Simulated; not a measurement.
# EuB6, PBE: a self-consistent calculation at fixed positions

Program: an electronic-structure code (development build), plane waves with its own PAW datasets. The cell matches entry 1008905 of the Crystallography Open Database, at 0.992 times its volume per atom.

## Input

Lengths are in Å, energies in eV and positions fractional. Keys for the starting density, mixing and convergence are left out.

```yaml
crystal:
  lattice:
    - [4.178897, 0.0, 0.0]
    - [0.0, 4.178897, 0.0]
    - [0.0, 0.0, 4.178897]
  atoms:
    - { symbol: Eu, position: [0.0, 0.0, 0.0] }
    - { symbol: B, position: [0.2043, 0.5, 0.5] }
    - { symbol: B, position: [0.5, 0.2043, 0.5] }
    - { symbol: B, position: [0.7957, 0.5, 0.5] }
    - { symbol: B, position: [0.5, 0.7957, 0.5] }
    - { symbol: B, position: [0.5, 0.5, 0.2043] }
    - { symbol: B, position: [0.5, 0.5, 0.7957] }
kpoints:
  mp_grid: { grid: [4, 4, 4], shift: [0.5, 0.5, 0.5] }
magnetization:
  spin_polarized: false
scf:
  occupations: { method: fermi_dirac }
  lower_state_search: "off"
hamiltonian:
  pseudopotentials: { kind: paw }
  xc: pbe
basis:
  ecutwfc: 420
```

## Result

- Free energy: -9698.7401 eV per cell, -1385.5343 eV per atom (its zero depends on the PAW datasets)
- Energy extrapolated to zero smearing: -9698.3174 eV per cell
- Valence electrons: 35
- k-points at the start of the run: 4
- Spin: not polarised

Electrons near each atom are the smooth valence density's integral over a sphere (radii in Å: Eu 1.40, B 1.15). The spheres may overlap, only waves up to 11 Å⁻¹ are summed, and the values aren't ionic charges.

| Atom | Electrons |
|---|---|
| Eu 1 | 14.67 |
| B 2 | 3.55 |
| B 3 | 3.55 |
| B 4 | 3.55 |
| B 5 | 3.55 |
| B 6 | 3.55 |
| B 7 | 3.55 |

Long-wave Fourier components of the smooth valence density, as its integral over the cell times exp(-iG·r), in electrons:

| h k l | d, Å | Re | Im |
|---|---|---|---|
| 0 0 1 | 4.179 | 5.13 | 0.00 |
| 0 1 0 | 4.179 | 5.13 | 0.00 |
| 1 0 0 | 4.179 | 5.13 | 0.00 |
| 0 1 1 | 2.955 | 10.7 | 0.00 |
| 0 1 -1 | 2.955 | 10.7 | 0.00 |
| 1 0 1 | 2.955 | 10.7 | 0.00 |
| 1 0 -1 | 2.955 | 10.7 | 0.00 |
| 1 1 0 | 2.955 | 10.7 | 0.00 |
| 1 -1 0 | 2.955 | 10.7 | 0.00 |
| 1 1 1 | 2.413 | 9.37 | 0.00 |
| 1 1 -1 | 2.413 | 9.37 | 0.00 |
| 1 -1 1 | 2.413 | 9.37 | 0.00 |
| 1 -1 -1 | 2.413 | 9.37 | 0.00 |
| 0 0 2 | 2.089 | 7.82 | 0.00 |

This state isn't known to be the ground state.
